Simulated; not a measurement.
# Bi12O18, PBE: a self-consistent calculation at fixed positions

Program: an electronic-structure code (development build), plane waves with its own PAW datasets. The cell is a slab in vacuum. It was generated, and needn't be a real material.

## Input

Lengths are in Å, energies in eV and positions fractional. Keys for the starting density, mixing and convergence are left out.

```yaml
crystal:
  lattice:
    - [5.398466, 0.0, 0.0]
    - [0.004892, -5.394097, 0.0]
    - [0.0, 0.0, 31.98569252]
  atoms:
    - { symbol: Bi, position: [0.505315, 0.478966, 0.34949659] }
    - { symbol: Bi, position: [0.490932, 0.485916, 0.51654676] }
    - { symbol: Bi, position: [0.516959, 0.497064, 0.68543396] }
    - { symbol: Bi, position: [0.526355, 0.985766, 0.26574382] }
    - { symbol: Bi, position: [0.504078, 0.016855, 0.43690792] }
    - { symbol: Bi, position: [0.499376, 0.00716, 0.60470412] }
    - { symbol: Bi, position: [0.003969, 0.50218, 0.27102812] }
    - { symbol: Bi, position: [0.011258, 0.502482, 0.43753666] }
    - { symbol: Bi, position: [0.999481, 0.494576, 0.60186835] }
    - { symbol: Bi, position: [0.022278, 0.007661, 0.35377009] }
    - { symbol: Bi, position: [0.988677, 0.983282, 0.51998021] }
    - { symbol: Bi, position: [0.999054, 0.978494, 0.68655085] }
    - { symbol: O, position: [0.241596, 0.746571, 0.39229365] }
    - { symbol: O, position: [0.248545, 0.73503, 0.56313865] }
    - { symbol: O, position: [0.261075, 0.745992, 0.73065627] }
    - { symbol: O, position: [0.266775, 0.241497, 0.39341313] }
    - { symbol: O, position: [0.249133, 0.240651, 0.56415118] }
    - { symbol: O, position: [0.239906, 0.245198, 0.72799471] }
    - { symbol: O, position: [0.746736, 0.724791, 0.3108333] }
    - { symbol: O, position: [0.766665, 0.744816, 0.48009568] }
    - { symbol: O, position: [0.739823, 0.724028, 0.64496382] }
    - { symbol: O, position: [0.272717, 0.714455, 0.30797424] }
    - { symbol: O, position: [0.227572, 0.730984, 0.48084947] }
    - { symbol: O, position: [0.234333, 0.726333, 0.64623681] }
    - { symbol: O, position: [0.748444, 0.241628, 0.31175355] }
    - { symbol: O, position: [0.757788, 0.257115, 0.48154979] }
    - { symbol: O, position: [0.746559, 0.260234, 0.64841539] }
    - { symbol: O, position: [0.757297, 0.256742, 0.39226433] }
    - { symbol: O, position: [0.738099, 0.233366, 0.56009502] }
    - { symbol: O, position: [0.748671, 0.236644, 0.73425618] }
kpoints:
  mp_grid: { grid: [4, 4, 1], shift: [0.5, 0.5, 0.0] }
magnetization:
  spin_polarized: false
scf:
  occupations: { method: cold, width: 0.0153 }
  lower_state_search: "off"
hamiltonian:
  pseudopotentials: { kind: paw }
  xc: pbe
efield:
  axis: 3
  dipole_correction: true
  amplitude: 0.055
basis:
  ecutwfc: 420
```

## Result

- Free energy: -158943.4623 eV per cell, -5298.1154 eV per atom (its zero depends on the PAW datasets)
- Energy extrapolated to zero smearing: -158943.4619 eV per cell
- Valence electrons: 288
- k-points at the start of the run: 8
- Spin: not polarised

Electrons near each atom are the smooth valence density's integral over a sphere (radii in Å: Bi 1.40, O 0.95). The spheres may overlap, only waves up to 11 Å⁻¹ are summed, and the values aren't ionic charges.

| Atom | Electrons |
|---|---|
| Bi 1 | 12.85 |
| Bi 2 | 12.76 |
| Bi 3 | 12.71 |
| Bi 4 | 12.66 |
| Bi 5 | 12.67 |
| Bi 6 | 12.72 |
| Bi 7 | 12.75 |
| Bi 8 | 12.76 |
| Bi 9 | 12.77 |
| Bi 10 | 12.75 |
| Bi 11 | 12.79 |
| Bi 12 | 12.64 |
| O 13 | 5.65 |
| O 14 | 5.64 |
| O 15 | 5.33 |
| O 16 | 5.70 |
| O 17 | 5.65 |
| O 18 | 5.28 |
| O 19 | 5.65 |
| O 20 | 5.68 |
| O 21 | 5.68 |
| O 22 | 5.63 |
| O 23 | 5.70 |
| O 24 | 5.64 |
| O 25 | 5.64 |
| O 26 | 5.69 |
| O 27 | 5.67 |
| O 28 | 5.66 |
| O 29 | 5.65 |
| O 30 | 5.29 |

Long-wave Fourier components of the smooth valence density, as its integral over the cell times exp(-iG·r), in electrons:

| h k l | d, Å | Re | Im |
|---|---|---|---|
| 0 0 1 | 31.986 | -182 | -7.19 |
| 0 0 2 | 15.993 | -1.42 | -0.29 |
| 0 0 3 | 10.662 | 58.2 | 8.08 |
| 0 0 4 | 7.996 | 2.90 | -1.62 |
| 0 0 5 | 6.397 | -36.0 | -6.29 |
| 1 0 0 | 5.399 | 0.45 | 1.36 |
| 0 1 0 | 5.394 | -4.26 | -1.68 |
| 0 0 6 | 5.331 | 2.38 | 1.76 |
| 1 0 1 | 5.323 | 3.32 | 0.65 |
| 1 0 -1 | 5.323 | -6.53 | -1.13 |
| 0 1 1 | 5.319 | 7.06 | 2.78 |
| 0 1 -1 | 5.319 | -0.87 | 0.34 |
| 1 0 2 | 5.115 | 4.60 | -1.82 |
| 1 0 -2 | 5.115 | 1.05 | -2.46 |

This state isn't known to be the ground state.
